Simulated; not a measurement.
# F6Ba2Ru, r2SCAN: a self-consistent calculation at fixed positions

Program: an electronic-structure code (development build), plane waves with its own PAW datasets. The cell is a known structure type with other elements put in, at an estimated volume. It was generated, and needn't be a real material.

## Input

Lengths are in Å, energies in eV and positions fractional. Keys for the starting density, mixing and convergence are left out.

```yaml
crystal:
  lattice:
    - [-3.031996, 3.031996, 4.284972]
    - [3.031996, -3.031996, 4.284972]
    - [3.031996, 3.031996, -4.284972]
  atoms:
    - { symbol: F, position: [0.199, 0.199, 0.0] }
    - { symbol: F, position: [0.801, 0.801, 0.0] }
    - { symbol: F, position: [0.197, 0.197, 0.394] }
    - { symbol: F, position: [0.197, 0.803, 0.0] }
    - { symbol: F, position: [0.803, 0.803, 0.606] }
    - { symbol: F, position: [0.803, 0.197, 0.0] }
    - { symbol: Ba, position: [0.75, 0.25, 0.5] }
    - { symbol: Ba, position: [0.25, 0.75, 0.5] }
    - { symbol: Ru, position: [0.0, 0.0, 0.0] }
kpoints:
  mp_grid: { grid: [4, 4, 4], shift: [0.0, 0.0, 0.0] }
magnetization:
  spin_polarized: false
scf:
  occupations: { method: fermi_dirac }
  lower_state_search: "off"
hamiltonian:
  pseudopotentials: { kind: paw }
  xc: r2scan
basis:
  ecutwfc: 500
```

## Result

- Free energy: -22677.3424 eV per cell, -2519.7047 eV per atom (its zero depends on the PAW datasets)
- Energy extrapolated to zero smearing: -22677.2885 eV per cell
- Valence electrons: 78
- k-points at the start of the run: 13
- Spin: not polarised

Electrons near each atom are the smooth valence density's integral over a sphere (radii in Å: F 0.96, Ba 1.40, Ru 1.40). The spheres may overlap, only waves up to 11 Å⁻¹ are summed, and the values aren't ionic charges.

| Atom | Electrons |
|---|---|
| F 1 | 6.94 |
| F 2 | 6.94 |
| F 3 | 6.96 |
| F 4 | 6.96 |
| F 5 | 6.96 |
| F 6 | 6.96 |
| Ba 7 | 7.32 |
| Ba 8 | 7.32 |
| Ru 9 | 20.06 |

Long-wave Fourier components of the smooth valence density, as its integral over the cell times exp(-iG·r), in electrons:

| h k l | d, Å | Re | Im |
|---|---|---|---|
| 0 1 0 | 4.950 | 25.5 | 0.00 |
| 0 1 -1 | 4.950 | 25.5 | 0.00 |
| 1 0 0 | 4.950 | 25.5 | 0.00 |
| 1 0 -1 | 4.950 | 25.5 | 0.00 |
| 0 0 1 | 4.288 | 16.4 | 0.00 |
| 1 -1 0 | 4.288 | 16.4 | 0.00 |
| 1 1 -1 | 4.285 | 16.2 | 0.00 |
| 1 -1 1 | 3.032 | 10.3 | 0.00 |
| 1 -1 -1 | 3.032 | 10.3 | 0.00 |
| 0 2 -1 | 3.031 | 10.1 | 0.00 |
| 1 1 0 | 3.031 | 10.1 | 0.00 |
| 1 1 -2 | 3.031 | 10.1 | 0.00 |
| 2 0 -1 | 3.031 | 10.1 | 0.00 |
| 0 1 1 | 2.586 | 6.38 | 0.00 |

This state isn't known to be the ground state.
